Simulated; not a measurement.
# Ca2S2F2, r2SCAN: a self-consistent calculation at fixed positions

Program: an electronic-structure code (development build), plane waves with its own PAW datasets. The cell is a known structure type with other elements put in, then strained and with its atoms displaced. It was generated, and needn't be a real material.

## Input

Lengths are in Å, energies in eV and positions fractional. Keys for the starting density, mixing and convergence are left out.

```yaml
crystal:
  lattice:
    - [2.894191, 2.932949, -0.005746]
    - [2.923519, -2.961746, -0.024674]
    - [1.718716, -0.030197, -6.689071]
  atoms:
    - { symbol: Ca, position: [0.308647, 0.293823, 0.782054] }
    - { symbol: Ca, position: [0.667576, 0.693594, 0.225025] }
    - { symbol: S, position: [0.83833, 0.845639, 0.636013] }
    - { symbol: S, position: [0.148451, 0.151083, 0.383698] }
    - { symbol: F, position: [0.256943, 0.731506, 0.982363] }
    - { symbol: F, position: [0.754596, 0.276985, 0.991804] }
kpoints:
  mp_grid: { grid: [5, 5, 3], shift: [0.0, 0.5, 0.5] }
magnetization:
  spin_polarized: false
scf:
  occupations: { method: methfessel_paxton, width: 0.1026 }
  lower_state_search: "off"
hamiltonian:
  pseudopotentials: { kind: paw }
  xc: r2scan
basis:
  ecutwfc: 500
```

## Result

- Free energy: -7085.0119 eV per cell, -1180.8353 eV per atom (its zero depends on the PAW datasets)
- Energy extrapolated to zero smearing: -7085.0119 eV per cell
- Valence electrons: 46
- k-points at the start of the run: 38
- Spin: not polarised

Electrons near each atom are the smooth valence density's integral over a sphere (radii in Å: Ca 1.40, S 1.32, F 0.96). The spheres may overlap, only waves up to 11 Å⁻¹ are summed, and the values aren't ionic charges.

| Atom | Electrons |
|---|---|
| Ca 1 | 8.30 |
| Ca 2 | 8.24 |
| S 3 | 5.35 |
| S 4 | 5.36 |
| F 5 | 6.71 |
| F 6 | 6.71 |

Long-wave Fourier components of the smooth valence density, as its integral over the cell times exp(-iG·r), in electrons:

| h k l | d, Å | Re | Im |
|---|---|---|---|
| 0 0 1 | 6.680 | 9.32 | 1.51 |
| 0 1 0 | 4.087 | -1.53 | -0.11 |
| 1 0 0 | 4.054 | -1.57 | -0.28 |
| 0 1 1 | 3.822 | 2.38 | 0.44 |
| 1 0 1 | 3.778 | 3.90 | 0.70 |
| 0 0 2 | 3.340 | 0.07 | 2.42 |
| 0 1 -1 | 3.225 | -11.8 | -0.51 |
| 1 0 -1 | 3.220 | -10.5 | -0.93 |
| 1 -1 0 | 2.947 | 4.80 | 0.64 |
| 1 1 1 | 2.866 | 0.10 | -0.59 |
| 0 1 2 | 2.865 | 8.28 | -0.73 |
| 1 0 2 | 2.838 | 11.9 | 0.02 |
| 1 1 0 | 2.813 | 1.14 | -1.63 |
| 1 -1 -1 | 2.703 | -12.5 | 0.70 |

This state isn't known to be the ground state.
